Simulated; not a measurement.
# Tl6Tb, r2SCAN: a self-consistent calculation at fixed positions

Program: an electronic-structure code (development build), plane waves with its own PAW datasets. The cell is a crystal's, with a point defect. It was generated, and needn't be a real material.

## Input

Lengths are in Å, energies in eV and positions fractional. Keys for the starting density, mixing and convergence are left out.

```yaml
crystal:
  lattice:
    - [9.676963, 0.04911, 0.12075]
    - [0.024555, 4.767261, 0.109226]
    - [0.060375, 0.109226, 4.682155]
  atoms:
    - { symbol: Tl, position: [0.000424, 0.485689, 0.500767] }
    - { symbol: Tl, position: [0.495646, 0.504522, 0.497979] }
    - { symbol: Tl, position: [0.245414, 0.011282, 0.499928] }
    - { symbol: Tl, position: [0.753846, 0.980969, 0.502396] }
    - { symbol: Tl, position: [0.248573, 0.48368, 0.997756] }
    - { symbol: Tl, position: [0.752264, 0.475649, 0.98413] }
    - { symbol: Tb, position: [0.501399, 0.015641, 0.999271] }
kpoints:
  mp_grid: { grid: [2, 4, 4], shift: [0.5, 0.0, 0.0] }
magnetization:
  spin_polarized: false
scf:
  occupations: { method: gaussian, width: 0.0241 }
  lower_state_search: standard
hamiltonian:
  pseudopotentials: { kind: paw }
  xc: r2scan
basis:
  ecutwfc: 500
```

## Result

- Free energy: -78703.1696 eV per cell, -11243.3099 eV per atom (its zero depends on the PAW datasets)
- Energy extrapolated to zero smearing: -78703.1679 eV per cell
- Valence electrons: 97
- k-points at the start of the run: 16
- Spin: not polarised

Electrons near each atom are the smooth valence density's integral over a sphere (radii in Å: Tl 1.40, Tb 1.40). The spheres may overlap, only waves up to 11 Å⁻¹ are summed, and the values aren't ionic charges.

| Atom | Electrons |
|---|---|
| Tl 1 | 11.22 |
| Tl 2 | 11.37 |
| Tl 3 | 11.28 |
| Tl 4 | 11.28 |
| Tl 5 | 11.29 |
| Tl 6 | 11.28 |
| Tb 7 | 16.75 |

Long-wave Fourier components of the smooth valence density, as its integral over the cell times exp(-iG·r), in electrons:

| h k l | d, Å | Re | Im |
|---|---|---|---|
| 1 0 0 | 9.674 | -16.9 | -0.21 |
| 2 0 0 | 4.837 | -4.70 | 0.23 |
| 0 1 0 | 4.763 | -4.64 | -4.11 |
| 0 0 1 | 4.677 | -4.65 | 1.24 |
| 1 1 0 | 4.289 | -15.2 | 0.74 |
| 1 -1 0 | 4.258 | -12.5 | 0.11 |
| 1 0 1 | 4.253 | -15.4 | 0.47 |
| 1 0 -1 | 4.170 | -13.4 | 0.24 |
| 0 1 1 | 3.417 | -2.74 | -3.79 |
| 2 1 0 | 3.410 | -3.24 | -0.87 |
| 2 0 1 | 3.405 | -3.06 | -1.46 |
| 2 -1 0 | 3.378 | -2.98 | -0.65 |
| 2 0 -1 | 3.321 | -2.90 | 0.54 |
| 0 1 -1 | 3.263 | -2.79 | -2.40 |

This state isn't known to be the ground state.
